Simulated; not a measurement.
# Ag2Ga2S4, BLYP: a self-consistent calculation at fixed positions

Program: an electronic-structure code (development build), plane waves with its own PAW datasets. The cell is strained, with displaced atoms. It was generated, and needn't be a real material.

## Input

Lengths are in Å, energies in eV and positions fractional. Keys for the starting density, mixing and convergence are left out.

```yaml
crystal:
  lattice:
    - [0.014334, 5.880144, 0.01636]
    - [5.882134, 0.014334, 0.056633]
    - [2.897646, 2.932625, -5.23328]
  atoms:
    - { symbol: Ag, position: [0.902219, 0.939742, 0.03837] }
    - { symbol: Ag, position: [0.811347, 0.195624, 0.457023] }
    - { symbol: Ga, position: [0.471933, 0.490478, 0.004687] }
    - { symbol: Ga, position: [0.259439, 0.751568, 0.530236] }
    - { symbol: S, position: [0.346451, 0.406569, 0.790574] }
    - { symbol: S, position: [0.587346, 0.138441, 0.240269] }
    - { symbol: S, position: [0.876342, 0.869383, 0.7062] }
    - { symbol: S, position: [0.157731, 0.604491, 0.239855] }
kpoints:
  mp_grid: { grid: [4, 4, 4], shift: [0.5, 0.0, 0.0] }
magnetization:
  spin_polarized: false
scf:
  occupations: { method: fermi_dirac, width: 0.0258 }
  lower_state_search: "off"
hamiltonian:
  pseudopotentials: { kind: paw }
  xc: blyp
basis:
  ecutwfc: 420
```

## Result

- Free energy: -26426.1901 eV per cell, -3303.2738 eV per atom (its zero depends on the PAW datasets)
- Energy extrapolated to zero smearing: -26426.1901 eV per cell
- Valence electrons: 88
- k-points at the start of the run: 32
- Spin: not polarised

Electrons near each atom are the smooth valence density's integral over a sphere (radii in Å: Ag 1.40, Ga 1.40, S 1.32). The spheres may overlap, only waves up to 11 Å⁻¹ are summed, and the values aren't ionic charges.

| Atom | Electrons |
|---|---|
| Ag 1 | 18.05 |
| Ag 2 | 18.32 |
| Ga 3 | 12.50 |
| Ga 4 | 12.07 |
| S 5 | 5.47 |
| S 6 | 5.47 |
| S 7 | 5.66 |
| S 8 | 5.39 |

Long-wave Fourier components of the smooth valence density, as the integral over the cell of the density times exp(-iG·r), in electrons:

| h k l | d, Å | Re | Im |
|---|---|---|---|
| 0 0 1 | 5.269 | 0.84 | -6.78 |
| 0 1 0 | 5.178 | 8.24 | 1.22 |
| 1 0 0 | 5.147 | 7.14 | 9.42 |
| 1 0 1 | 5.123 | 2.52 | -1.07 |
| 0 1 1 | 5.094 | -9.75 | 2.77 |
| 1 1 1 | 4.168 | -3.31 | 12.5 |
| 1 -1 0 | 4.148 | 3.55 | 16.7 |
| 1 1 0 | 3.297 | 39.2 | 24.5 |
| 1 -1 1 | 3.275 | 42.5 | 4.42 |
| 1 -1 -1 | 3.244 | 37.9 | -13.3 |
| 1 1 2 | 3.241 | 42.0 | -0.54 |
| 0 1 -1 | 3.042 | 1.83 | 9.60 |
| 1 0 -1 | 3.023 | -9.78 | 4.30 |
| 1 0 2 | 3.008 | 0.33 | 4.51 |

This state isn't known to be the ground state.
